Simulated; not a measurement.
# Dy2Mg6, PBE +U: a self-consistent calculation at fixed positions

Program: an electronic-structure code (development build), plane waves with its own PAW datasets. The cell matches entry 1540879 of the Crystallography Open Database, at 0.999 times its volume per atom.

## Input

Lengths are in Å, energies in eV and positions fractional. Keys for the starting density, mixing and convergence are left out.

```yaml
crystal:
  lattice:
    - [0.0, 3.64681973, 3.64681973]
    - [7.29363946, 0.0, 7.29363946]
    - [3.64681973, 3.64681973, 0.0]
  atoms:
    - { symbol: Dy, position: [0.0, 0.0, 0.0], spin: 5.0 }
    - { symbol: Dy, position: [0.0, 0.5, 0.0], spin: 5.0 }
    - { symbol: Mg, position: [0.25, 0.125, 0.25] }
    - { symbol: Mg, position: [0.25, 0.625, 0.25] }
    - { symbol: Mg, position: [0.75, 0.375, 0.75] }
    - { symbol: Mg, position: [0.75, 0.875, 0.75] }
    - { symbol: Mg, position: [0.5, 0.25, 0.5] }
    - { symbol: Mg, position: [0.5, 0.75, 0.5] }
kpoints:
  mp_grid: { grid: [4, 2, 4], shift: [0.0, 0.0, 0.0] }
magnetization:
  spin_polarized: true
scf:
  occupations: { method: fermi_dirac }
hamiltonian:
  pseudopotentials: { kind: paw }
  xc: pbe
  hubbard:
    projectors: all-electron-ortho-atomic
    sites: [{ species: Dy, l: f, u: 6.53, j: 0.85 }]
basis:
  ecutwfc: 420
```

## Result

- Free energy: -32754.4043 eV per cell, -4094.3005 eV per atom (its zero depends on the PAW datasets)
- Energy extrapolated to zero smearing: -32754.2795 eV per cell
- Valence electrons: 100
- k-points at the start of the run: 20 (the crystal's symmetry wasn't imposed)
- Spin: collinear
- Total spin moment of the cell: about 9.6 μB

Electrons near each atom are the smooth valence density's integral over a sphere (radii in Å: Dy 1.40, Mg 1.40). The spheres may overlap, only waves up to 11 Å⁻¹ are summed, and the values aren't ionic charges. The spin moments are the program's own, from other spheres that don't overlap.

| Atom | Electrons | Spin moment, μB |
|---|---|---|
| Dy 1 | 18.02 | 4.14 |
| Dy 2 | 18.02 | 4.14 |
| Mg 3 | 8.95 | 0.08 |
| Mg 4 | 8.95 | 0.08 |
| Mg 5 | 8.95 | 0.08 |
| Mg 6 | 8.95 | 0.08 |
| Mg 7 | 8.90 | 0.04 |
| Mg 8 | 8.90 | 0.04 |

Long-wave Fourier components of the smooth valence density, as its integral over the cell times exp(-iG·r), in electrons:

| h k l | d, Å | Re | Im |
|---|---|---|---|
| 0 2 0 | 4.211 | 14.6 | 0.00 |
| 1 0 0 | 4.211 | 14.6 | 0.00 |
| 0 0 1 | 4.211 | 14.6 | 0.00 |
| 1 2 1 | 4.211 | 14.6 | 0.00 |
| 1 2 0 | 3.647 | 13.4 | 0.00 |
| 0 2 1 | 3.647 | 13.3 | 0.00 |
| 1 0 1 | 3.647 | 13.3 | 0.00 |
| 0 2 -1 | 2.579 | 62.2 | 0.00 |
| 1 0 -1 | 2.579 | 62.2 | 0.00 |
| 1 -2 0 | 2.579 | 62.2 | 0.00 |
| 1 4 1 | 2.579 | 62.2 | 0.00 |
| 2 2 1 | 2.579 | 62.2 | 0.00 |
| 1 2 2 | 2.579 | 62.2 | 0.00 |
| 1 -2 1 | 2.199 | 7.59 | 0.00 |

A later search on this cell and these settings reached a lower state, so the state above isn't the ground state. An open f shell has many self-consistent states, and a run often ends in a higher one.
